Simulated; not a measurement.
# InSmAg2, PBE: a self-consistent calculation at fixed positions

Program: an electronic-structure code (development build), plane waves with its own PAW datasets. The cell is strained, with displaced atoms. It was generated, and needn't be a real material.

## Input

Lengths are in Å, energies in eV and positions fractional. Keys for the starting density, mixing and convergence are left out.

```yaml
crystal:
  lattice:
    - [-0.006969, 3.485201, 3.468485]
    - [3.495875, 0.003121, 3.458395]
    - [3.50242, 3.481657, -0.003424]
  atoms:
    - { symbol: In, position: [0.967422, 0.049145, 0.990975] }
    - { symbol: Sm, position: [0.492767, 0.475713, 0.545085], spin: 5, spin_axis: [1.0, 0.0, 0.0] }
    - { symbol: Ag, position: [0.198255, 0.291963, 0.229261] }
    - { symbol: Ag, position: [0.741587, 0.760686, 0.744046] }
kpoints:
  mp_grid: { grid: [5, 5, 5], shift: [0.0, 0.0, 0.0] }
magnetization:
  noncollinear: true
  spin_orbit: false
  spin_spiral: { q: [0.343, -0.36, -0.382] }
scf:
  occupations: { method: fermi_dirac }
hamiltonian:
  pseudopotentials: { kind: paw }
  xc: pbe
basis:
  ecutwfc: 420
```

## Result

- Free energy: -29024.2251 eV per cell, -7256.0563 eV per atom (its zero depends on the PAW datasets)
- Energy extrapolated to zero smearing: -29024.0828 eV per cell
- Valence electrons: 67
- k-points at the start of the run: 63
- Spin: spinor wavefunctions

Electrons near each atom are the smooth valence density's integral over a sphere (radii in Å: In 1.40, Sm 1.40, Ag 1.40). The spheres may overlap, only waves up to 11 Å⁻¹ are summed, and the values aren't ionic charges. The spin moments are the program's own, under a smooth weight round each atom that overlaps its neighbours', so an atom can show some of a neighbour's spin and they needn't add up to the total. Each is in the spiral's frame at its atom.

| Atom | Electrons | Spin moment (x, y, z), μB |
|---|---|---|
| In 1 | 11.51 | 0.00, 0.00, 0.00 |
| Sm 2 | 13.86 | 5.25, 0.00, 0.00 |
| Ag 3 | 18.16 | -0.01, 0.01, 0.00 |
| Ag 4 | 18.15 | 0.00, -0.01, 0.00 |

Long-wave Fourier components of the smooth valence density, as its integral over the cell times exp(-iG·r), in electrons:

| h k l | d, Å | Re | Im |
|---|---|---|---|
| 1 0 0 | 4.030 | 2.17 | 2.18 |
| 0 0 1 | 4.024 | 0.17 | 3.74 |
| 1 1 1 | 4.019 | -4.12 | 0.23 |
| 0 1 0 | 4.014 | -4.84 | -4.04 |
| 0 1 1 | 3.503 | -9.61 | -1.17 |
| 1 0 1 | 3.482 | -8.47 | -7.53 |
| 1 1 0 | 3.465 | -9.59 | 0.41 |
| 1 -1 0 | 2.470 | 31.8 | 9.50 |
| 1 1 2 | 2.469 | 33.5 | 1.57 |
| 1 0 -1 | 2.468 | 33.9 | 5.40 |
| 1 2 1 | 2.459 | 34.0 | -2.90 |
| 2 1 1 | 2.458 | 32.9 | 6.75 |
| 0 1 -1 | 2.454 | 32.4 | -4.43 |
| 1 -1 -1 | 2.112 | -4.21 | 0.37 |

This state isn't known to be the ground state. An open f shell has many self-consistent states, and a run often ends in a higher one.
